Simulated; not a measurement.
# BiAg, a composed functional: a self-consistent calculation at fixed positions

Program: an electronic-structure code (development build), plane waves with its own PAW datasets. The cell is a known structure type with other elements put in, then strained and with its atoms displaced. It was generated, and needn't be a real material.

## Input

Lengths are in Å, energies in eV and positions fractional. Keys for the starting density, mixing and convergence are left out.

```yaml
crystal:
  lattice:
    - [3.656436, 0.003599, -0.009246]
    - [0.003599, 3.632592, -0.00213]
    - [-0.009246, -0.00213, 3.680677]
  atoms:
    - { symbol: Bi, position: [0.965914, 0.979312, 0.039925] }
    - { symbol: Ag, position: [0.480479, 0.42288, 0.485812] }
kpoints:
  mp_grid: { grid: [3, 3, 3], shift: [0, 0, 0] }
magnetization:
  spin_polarized: false
scf:
  occupations: { method: cold, width: 0.1558 }
hamiltonian:
  pseudopotentials: { kind: paw }
  xc: { exchange: pbesol, correlation: pbesol, exx: { coeff: 0.367 } }
basis:
  ecutwfc: 420
```

## Result

The hybrid ran on the mesh above. Its free energy and density were then corrected to a 5×5×5 mesh, by adding the change that a PBEsol run showed between the two meshes.

- Free energy: -19860.1776 eV per cell, -9930.0888 eV per atom (its zero depends on the PAW datasets)
- Valence electrons: 34
- k-points at the start of the run: 14
- Spin: not polarised

Electrons near each atom are the smooth valence density's integral over a sphere (radii in Å: Bi 1.40, Ag 1.40). The spheres may overlap, only waves up to 11 Å⁻¹ are summed, and the values aren't ionic charges.

| Atom | Electrons |
|---|---|
| Bi 1 | 12.77 |
| Ag 2 | 18.00 |

Long-wave Fourier components of the smooth valence density, as its integral over the cell times exp(-iG·r), in electrons:

| h k l | d, Å | Re | Im |
|---|---|---|---|
| 0 0 1 | 3.681 | -5.06 | -3.66 |
| 1 0 0 | 3.656 | -4.91 | 0.27 |
| 0 1 0 | 3.633 | -3.25 | -5.43 |
| 1 0 -1 | 2.601 | 17.2 | 3.32 |
| 1 0 1 | 2.587 | 17.5 | 2.13 |
| 0 1 -1 | 2.587 | 16.4 | 6.76 |
| 0 1 1 | 2.584 | 15.9 | 5.33 |
| 1 1 0 | 2.579 | 15.3 | 8.60 |
| 1 -1 0 | 2.575 | 16.9 | -3.43 |
| 1 1 -1 | 2.117 | -3.84 | -1.76 |
| 1 -1 -1 | 2.112 | -3.54 | 5.52 |
| 1 1 1 | 2.108 | -2.10 | -5.32 |
| 1 -1 1 | 2.107 | -3.91 | 1.62 |
| 0 0 2 | 1.840 | 10.6 | -0.47 |

This state isn't known to be the ground state.
